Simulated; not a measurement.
# Pt4N8, a composed functional: a self-consistent calculation at fixed positions

Program: an electronic-structure code (development build), plane waves with its own PAW datasets. The cell is disordered. It was generated, and needn't be a real material.

## Input

Lengths are in Å, energies in eV and positions fractional. Keys for the starting density, mixing and convergence are left out.

```yaml
crystal:
  lattice:
    - [4.723438, -0.374993, -0.390471]
    - [0.163349, 5.058164, 1.192956]
    - [0.004238, 0.008213, 5.188008]
  atoms:
    - { symbol: Pt, position: [0.424493, 0.365149, 0.913501] }
    - { symbol: Pt, position: [0.134179, 0.313638, 0.449318] }
    - { symbol: Pt, position: [0.804971, 0.958943, 0.776613] }
    - { symbol: Pt, position: [0.074012, 0.840054, 0.265425] }
    - { symbol: "N", position: [0.520086, 0.724463, 0.425377] }
    - { symbol: "N", position: [0.69425, 0.564969, 0.201957] }
    - { symbol: "N", position: [0.581656, 0.210778, 0.397887] }
    - { symbol: "N", position: [0.392429, 0.802173, 0.973566] }
    - { symbol: "N", position: [0.091133, 0.65078, 0.707942] }
    - { symbol: "N", position: [0.351861, 0.927143, 0.612607] }
    - { symbol: "N", position: [0.637857, 0.00417, 0.164165] }
    - { symbol: "N", position: [0.738032, 0.44623, 0.591432] }
kpoints:
  mp_grid: { grid: [4, 4, 4], shift: [0.5, 0.5, 0.5] }
magnetization:
  spin_polarized: false
scf:
  occupations: { method: fermi_dirac }
  lower_state_search: "off"
hamiltonian:
  pseudopotentials: { kind: paw }
  xc: { exchange: { pbe: 0.9, slater: 0.1 }, correlation: lyp }
basis:
  ecutwfc: 420
```

## Result

- Free energy: -52918.0301 eV per cell, -4409.8358 eV per atom (its zero depends on the PAW datasets)
- Energy extrapolated to zero smearing: -52917.9074 eV per cell
- Valence electrons: 112
- k-points at the start of the run: 32
- Spin: not polarised

Electrons near each atom are the smooth valence density's integral over a sphere (radii in Å: Pt 1.40, N 1.02). The spheres may overlap, only waves up to 11 Å⁻¹ are summed, and the values aren't ionic charges.

| Atom | Electrons |
|---|---|
| Pt 1 | 16.86 |
| Pt 2 | 16.95 |
| Pt 3 | 16.96 |
| Pt 4 | 17.04 |
| N 5 | 4.62 |
| N 6 | 4.56 |
| N 7 | 4.61 |
| N 8 | 4.56 |
| N 9 | 4.57 |
| N 10 | 4.69 |
| N 11 | 4.64 |
| N 12 | 4.58 |

Long-wave Fourier components of the smooth valence density, as the integral over the cell of the density times exp(-iG·r), in electrons:

| h k l | d, Å | Re | Im |
|---|---|---|---|
| 0 1 0 | 5.053 | 6.02 | 1.08 |
| 0 0 1 | 5.036 | -7.73 | 0.64 |
| 1 0 0 | 4.733 | 0.26 | -4.68 |
| 0 1 1 | 4.057 | 7.78 | 5.93 |
| 1 0 -1 | 3.573 | -7.26 | 11.9 |
| 1 -1 0 | 3.538 | 13.1 | 0.93 |
| 1 1 0 | 3.376 | 3.35 | 18.3 |
| 1 0 1 | 3.337 | -21.8 | -2.81 |
| 1 -1 -1 | 3.232 | 18.8 | -9.14 |
| 0 1 -1 | 3.220 | -3.51 | 3.95 |
| 1 1 1 | 2.948 | -1.12 | 13.0 |
| 1 1 -1 | 2.680 | 18.7 | 15.4 |
| 1 -1 1 | 2.645 | -3.85 | -0.92 |
| 0 2 0 | 2.527 | -2.98 | 26.5 |

This state isn't known to be the ground state.
